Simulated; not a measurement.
# Ho4Eu4Li4, a composed functional: a self-consistent calculation at fixed positions

Program: an electronic-structure code (development build), plane waves with its own PAW datasets. The cell is a known structure type with other elements put in, then strained and with its atoms displaced. It was generated, and needn't be a real material.

## Input

Lengths are in Å, energies in eV and positions fractional. Keys for the starting density, mixing and convergence are left out.

```yaml
crystal:
  lattice:
    - [7.90336, -0.034117, -0.066092]
    - [-0.02015, 4.70064, -0.011023]
    - [-0.069503, -0.019626, 8.157076]
  atoms:
    - { symbol: Ho, position: [0.270929, 0.232634, 0.44774] }
    - { symbol: Ho, position: [0.229569, 0.793784, 0.909049] }
    - { symbol: Ho, position: [0.80085, 0.219745, 0.111726] }
    - { symbol: Ho, position: [0.720178, 0.749884, 0.587145] }
    - { symbol: Eu, position: [0.009402, 0.239383, 0.706731] }
    - { symbol: Eu, position: [0.473409, 0.789231, 0.202825] }
    - { symbol: Eu, position: [0.508051, 0.264951, 0.775569] }
    - { symbol: Eu, position: [0.994327, 0.754552, 0.292817] }
    - { symbol: Li, position: [0.176532, 0.25979, 0.094165] }
    - { symbol: Li, position: [0.337635, 0.755866, 0.543487] }
    - { symbol: Li, position: [0.685158, 0.24625, 0.413556] }
    - { symbol: Li, position: [0.844341, 0.766544, 0.913769] }
kpoints:
  mp_grid: { grid: [3, 4, 3], shift: [0.5, 0.5, 0.5] }
magnetization:
  spin_polarized: false
scf:
  occupations: { method: fermi_dirac }
  lower_state_search: standard
hamiltonian:
  pseudopotentials: { kind: paw }
  xc: { exchange: r2scan, correlation: pbe }
basis:
  ecutwfc: 500
```

## Result

- Free energy: -81206.1441 eV per cell, -6767.1787 eV per atom (its zero depends on the PAW datasets)
- Energy extrapolated to zero smearing: -81205.1918 eV per cell
- Valence electrons: 164
- k-points at the start of the run: 18
- Spin: not polarised

Electrons near each atom are the smooth valence density's integral over a sphere (radii in Å: Ho 1.40, Eu 1.40, Li 1.40). The spheres may overlap, only waves up to 11 Å⁻¹ are summed, and the values aren't ionic charges.

| Atom | Electrons |
|---|---|
| Ho 1 | 19.04 |
| Ho 2 | 18.97 |
| Ho 3 | 18.96 |
| Ho 4 | 18.97 |
| Eu 5 | 14.77 |
| Eu 6 | 14.73 |
| Eu 7 | 14.74 |
| Eu 8 | 14.77 |
| Li 9 | 2.90 |
| Li 10 | 3.06 |
| Li 11 | 2.93 |
| Li 12 | 2.88 |

Long-wave Fourier components of the smooth valence density, as its integral over the cell times exp(-iG·r), in electrons:

| h k l | d, Å | Re | Im |
|---|---|---|---|
| 0 0 1 | 8.156 | -5.49 | 1.48 |
| 1 0 0 | 7.902 | 2.86 | -3.16 |
| 1 0 -1 | 5.724 | -1.58 | 3.14 |
| 1 0 1 | 5.628 | 5.56 | -4.43 |
| 0 1 0 | 4.700 | 13.2 | -0.55 |
| 0 1 -1 | 4.081 | -5.21 | 7.15 |
| 0 0 2 | 4.078 | -7.77 | -7.94 |
| 0 1 1 | 4.064 | 14.5 | 0.28 |
| 1 -1 0 | 4.055 | 0.49 | -0.04 |
| 1 1 0 | 4.024 | 0.87 | -6.87 |
| 2 0 0 | 3.951 | -16.4 | 6.49 |
| 1 0 -2 | 3.649 | -43.6 | -9.20 |
| 1 -1 -1 | 3.638 | -48.7 | -7.27 |
| 1 1 -1 | 3.627 | 43.5 | 0.30 |

This state isn't known to be the ground state.
